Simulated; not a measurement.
# SnSrCa2S4, r2SCAN: a self-consistent calculation at fixed positions

Program: an electronic-structure code (development build), plane waves with its own PAW datasets. The cell is a known structure type with other elements put in, at an estimated volume, with no exact symmetry. It was generated, and needn't be a real material.

## Input

Lengths are in Å, energies in eV and positions fractional. Keys for the starting density, mixing and convergence are left out.

```yaml
crystal:
  lattice:
    - [-3.61685423, 3.53719057, 4.40200041]
    - [3.59234999, -3.56063845, 4.40111232]
    - [3.51906428, 3.4628485, -4.42171969]
  atoms:
    - { symbol: Sn, position: [0.037827, 0.04008, 0.031431] }
    - { symbol: Sr, position: [0.488876, 0.488818, 0.963101] }
    - { symbol: Ca, position: [0.25851, 0.713474, 0.50744] }
    - { symbol: Ca, position: [0.779796, 0.281756, 0.513907] }
    - { symbol: S, position: [0.052736, 0.988729, 0.403055] }
    - { symbol: S, position: [0.887189, 0.295784, 0.930912] }
    - { symbol: S, position: [0.647277, 0.677226, 0.592059] }
    - { symbol: S, position: [0.389466, 0.982956, 0.016123] }
kpoints:
  mp_grid: { grid: [4, 3, 4], shift: [0.0, 0.5, 0.5] }
magnetization:
  spin_polarized: false
scf:
  occupations: { method: methfessel_paxton, width: 0.0296 }
  lower_state_search: "off"
hamiltonian:
  pseudopotentials: { kind: paw }
  xc: r2scan
basis:
  ecutwfc: 500
```

## Result

- Free energy: -16870.5868 eV per cell, -2108.8234 eV per atom (its zero depends on the PAW datasets)
- Energy extrapolated to zero smearing: -16870.5868 eV per cell
- Valence electrons: 68
- k-points at the start of the run: 24
- Spin: not polarised

Electrons near each atom are the smooth valence density's integral over a sphere (radii in Å: Sn 1.40, Sr 1.40, Ca 1.40, S 1.32). The spheres may overlap, only waves up to 11 Å⁻¹ are summed, and the values aren't ionic charges.

| Atom | Electrons |
|---|---|
| Sn 1 | 12.40 |
| Sr 2 | 7.91 |
| Ca 3 | 8.58 |
| Ca 4 | 8.54 |
| S 5 | 5.36 |
| S 6 | 5.53 |
| S 7 | 5.40 |
| S 8 | 5.43 |

Long-wave Fourier components of the smooth valence density, as its integral over the cell times exp(-iG·r), in electrons:

| h k l | d, Å | Re | Im |
|---|---|---|---|
| 1 0 -1 | 5.547 | 6.49 | 0.97 |
| 0 1 0 | 5.515 | 6.67 | -2.85 |
| 0 1 -1 | 5.493 | 8.75 | -1.82 |
| 1 0 0 | 5.463 | 6.41 | -0.98 |
| 1 -1 0 | 5.058 | 4.27 | 1.13 |
| 0 0 1 | 4.919 | 3.49 | 1.77 |
| 1 1 -1 | 4.401 | -3.63 | -3.25 |
| 1 -1 -1 | 3.555 | 17.8 | 1.19 |
| 1 -1 1 | 3.499 | 13.4 | -3.51 |
| 2 0 -1 | 3.320 | 25.7 | 6.87 |
| 0 2 -1 | 3.320 | 23.4 | 6.31 |
| 1 1 -2 | 3.293 | 24.6 | -13.1 |
| 1 1 0 | 3.267 | 24.9 | -13.4 |
| 2 -1 -1 | 3.014 | 2.39 | 6.47 |

This state isn't known to be the ground state.
